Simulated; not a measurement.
# Yb2Pt4, PBE +U: a self-consistent calculation at fixed positions

Program: an electronic-structure code (development build), plane waves with its own PAW datasets. The cell matches entry 1523876 of the Crystallography Open Database, at 0.983 times its volume per atom.

## Input

Lengths are in Å, energies in eV and positions fractional. Keys for the starting density, mixing and convergence are left out.

```yaml
crystal:
  lattice:
    - [0.0, 3.75173729, 3.75173729]
    - [3.75173729, 0.0, 3.75173729]
    - [3.75173729, 3.75173729, 0.0]
  atoms:
    - { symbol: Yb, position: [0.0, 0.0, 0.0] }
    - { symbol: Yb, position: [0.25, 0.25, 0.25] }
    - { symbol: Pt, position: [0.625, 0.625, 0.625] }
    - { symbol: Pt, position: [0.125, 0.625, 0.625] }
    - { symbol: Pt, position: [0.625, 0.625, 0.125] }
    - { symbol: Pt, position: [0.625, 0.125, 0.625] }
kpoints:
  mp_grid: { grid: [4, 4, 4], shift: [0.0, 0.0, 0.0] }
magnetization:
  spin_polarized: true
scf:
  occupations: { method: fermi_dirac, width: 0.0241 }
hamiltonian:
  pseudopotentials: { kind: paw }
  xc: pbe
  hubbard: { projectors: atomic, sites: [{ species: Yb, l: f, u_eff: 3.7 }] }
basis:
  ecutwfc: 420
```

## Result

- Free energy: -77687.0833 eV per cell, -12947.8472 eV per atom (its zero depends on the PAW datasets)
- Energy extrapolated to zero smearing: -77687.0790 eV per cell
- Valence electrons: 120
- k-points at the start of the run: 8
- Spin: collinear, with every site's spin moment under 0.01 μB

Electrons near each atom are the smooth valence density's integral over a sphere (radii in Å: Yb 1.40, Pt 1.40). The spheres may overlap, only waves up to 11 Å⁻¹ are summed, and the values aren't ionic charges.

| Atom | Electrons |
|---|---|
| Yb 1 | 22.23 |
| Yb 2 | 22.23 |
| Pt 3 | 17.25 |
| Pt 4 | 17.25 |
| Pt 5 | 17.25 |
| Pt 6 | 17.25 |

Long-wave Fourier components of the smooth valence density, as its integral over the cell times exp(-iG·r), in electrons:

| h k l | d, Å | Re | Im |
|---|---|---|---|
| 0 1 0 | 4.332 | -0.20 | 0.20 |
| 1 0 0 | 4.332 | -0.20 | 0.20 |
| 1 1 1 | 4.332 | -0.20 | -0.20 |
| 0 0 1 | 4.332 | -0.20 | 0.20 |
| 1 2 1 | 2.653 | 30.4 | 0.00 |
| 1 -1 0 | 2.653 | 30.4 | 0.00 |
| 2 1 1 | 2.653 | 30.4 | 0.00 |
| 0 1 -1 | 2.653 | 30.4 | 0.00 |
| 1 0 -1 | 2.653 | 30.4 | 0.00 |
| 1 1 2 | 2.653 | 30.4 | 0.00 |
| 1 2 0 | 2.262 | 24.5 | 24.5 |
| 1 -1 1 | 2.262 | 24.5 | -24.5 |
| 1 -1 -1 | 2.262 | 24.5 | 24.5 |
| 2 1 0 | 2.262 | 24.5 | 24.5 |

This state isn't known to be the ground state.
